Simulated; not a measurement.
# Mo2Al2Si2, r2SCAN: a self-consistent calculation at fixed positions

Program: an electronic-structure code (development build), plane waves with its own PAW datasets. The cell is a known structure type with other elements put in, at an estimated volume. It was generated, and needn't be a real material.

## Input

Lengths are in Å, energies in eV and positions fractional. Keys for the starting density, mixing and convergence are left out.

```yaml
crystal:
  lattice:
    - [3.445076, 0.0, 0.0]
    - [1.722538, -7.48171, 0.0]
    - [0.0, 0.0, -3.337902]
  atoms:
    - { symbol: Mo, position: [0.91002, 0.17996, 0.75] }
    - { symbol: Mo, position: [0.08998, 0.82004, 0.25] }
    - { symbol: Al, position: [0.30058, 0.39884, 0.25] }
    - { symbol: Al, position: [0.69942, 0.60116, 0.75] }
    - { symbol: Si, position: [0.4645, 0.071, 0.25] }
    - { symbol: Si, position: [0.5355, 0.929, 0.75] }
kpoints:
  mp_grid: { grid: [5, 3, 5], shift: [0.5, 0.0, 0.0] }
magnetization:
  spin_polarized: false
scf:
  occupations: { method: fermi_dirac }
  lower_state_search: "off"
hamiltonian:
  pseudopotentials: { kind: paw }
  xc: r2scan
basis:
  ecutwfc: 500
```

## Result

- Free energy: -12292.4654 eV per cell, -2048.7442 eV per atom (its zero depends on the PAW datasets)
- Energy extrapolated to zero smearing: -12292.4081 eV per cell
- Valence electrons: 42
- k-points at the start of the run: 24
- Spin: not polarised

Electrons near each atom are the smooth valence density's integral over a sphere (radii in Å: Mo 1.40, Al 1.40, Si 1.40). The spheres may overlap, only waves up to 11 Å⁻¹ are summed, and the values aren't ionic charges.

| Atom | Electrons |
|---|---|
| Mo 1 | 12.94 |
| Mo 2 | 12.94 |
| Al 3 | 2.15 |
| Al 4 | 2.15 |
| Si 5 | 4.88 |
| Si 6 | 4.88 |

Long-wave Fourier components of the smooth valence density, as its integral over the cell times exp(-iG·r), in electrons:

| h k l | d, Å | Re | Im |
|---|---|---|---|
| 0 1 0 | 7.482 | 12.9 | 0.00 |
| 0 2 0 | 3.741 | -9.07 | 0.00 |
| 1 0 0 | 3.357 | 11.2 | 0.00 |
| 1 1 0 | 3.357 | 11.2 | 0.00 |
| 0 1 1 | 3.048 | 12.6 | 0.00 |
| 0 1 -1 | 3.048 | -12.6 | 0.00 |
| 1 2 0 | 2.835 | -2.78 | 0.00 |
| 1 -1 0 | 2.835 | -2.78 | 0.00 |
| 0 3 0 | 2.494 | -11.5 | 0.00 |
| 0 2 1 | 2.491 | 8.90 | 0.00 |
| 0 2 -1 | 2.491 | -8.90 | 0.00 |
| 1 0 1 | 2.367 | -6.34 | 0.00 |
| 1 0 -1 | 2.367 | 6.34 | 0.00 |
| 1 1 1 | 2.367 | 6.34 | 0.00 |

This state isn't known to be the ground state.
